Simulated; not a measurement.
# Rb2B6C2H2, r2SCAN: a self-consistent calculation at fixed positions

Program: an electronic-structure code (development build), plane waves with its own PAW datasets. The cell is a known structure type with other elements put in, at an estimated volume. It was generated, and needn't be a real material.

## Input

Lengths are in Å, energies in eV and positions fractional. Keys for the starting density, mixing and convergence are left out.

```yaml
crystal:
  lattice:
    - [-0.274682, 5.72286, 0.0]
    - [7.217388, 2.86143, 0.0]
    - [0.951622, 0.000817, -3.789676]
  atoms:
    - { symbol: Rb, position: [0.32784, 0.32442, 0.70458] }
    - { symbol: Rb, position: [0.67216, 0.67558, 0.29542] }
    - { symbol: B, position: [0.80039, 0.37622, 0.9043] }
    - { symbol: B, position: [0.19961, 0.62378, 0.0957] }
    - { symbol: B, position: [0.71836, 0.15088, 0.2702] }
    - { symbol: B, position: [0.28164, 0.84912, 0.7298] }
    - { symbol: B, position: [0.10068, 0.15664, 0.2655] }
    - { symbol: B, position: [0.89932, 0.84336, 0.7345] }
    - { symbol: C, position: [0.8801, 0.232, 0.138] }
    - { symbol: C, position: [0.1199, 0.768, 0.862] }
    - { symbol: H, position: [0.808599, 0.044301, 0.45357] }
    - { symbol: H, position: [0.191401, 0.955699, 0.54643] }
kpoints:
  mp_grid: { grid: [4, 3, 5], shift: [0.0, 0.0, 0.0] }
magnetization:
  spin_polarized: false
scf:
  occupations: { method: tetrahedron }
  lower_state_search: "off"
hamiltonian:
  pseudopotentials: { kind: paw }
  xc: r2scan
basis:
  ecutwfc: 500
```

## Result

- Free energy: -8003.1054 eV per cell, -666.9255 eV per atom (its zero depends on the PAW datasets)
- Valence electrons: 46
- k-points at the start of the run: 31
- Spin: not polarised

Electrons near each atom are the smooth valence density's integral over a sphere (radii in Å: Rb 1.40, B 1.15, C 1.06, H 0.66). The spheres may overlap, only waves up to 11 Å⁻¹ are summed, and the values aren't ionic charges.

| Atom | Electrons |
|---|---|
| Rb 1 | 7.58 |
| Rb 2 | 7.58 |
| B 3 | 3.52 |
| B 4 | 3.52 |
| B 5 | 3.78 |
| B 6 | 3.78 |
| B 7 | 3.43 |
| B 8 | 3.43 |
| C 9 | 5.36 |
| C 10 | 5.36 |
| H 11 | 1.04 |
| H 12 | 1.04 |

Long-wave Fourier components of the smooth valence density, as its integral over the cell times exp(-iG·r), in electrons:

| h k l | d, Å | Re | Im |
|---|---|---|---|
| 0 1 0 | 7.125 | -2.12 | 0.00 |
| 1 0 0 | 5.398 | 3.19 | 0.00 |
| 1 1 0 | 5.227 | 3.15 | 0.00 |
| 0 0 1 | 3.790 | 1.39 | 0.00 |
| 0 1 1 | 3.745 | -2.39 | 0.00 |
| 1 -1 0 | 3.742 | 4.13 | 0.00 |
| 1 2 0 | 3.574 | 5.16 | 0.00 |
| 0 2 0 | 3.563 | -12.5 | 0.00 |
| 1 0 -1 | 3.245 | -6.27 | 0.00 |
| 1 1 1 | 3.208 | -4.18 | 0.00 |
| 0 1 -1 | 3.052 | -1.34 | 0.00 |
| 0 2 1 | 2.983 | -17.1 | 0.00 |
| 1 0 1 | 2.976 | 12.8 | 0.00 |
| 1 -1 -1 | 2.961 | -12.5 | 0.00 |

This state isn't known to be the ground state.
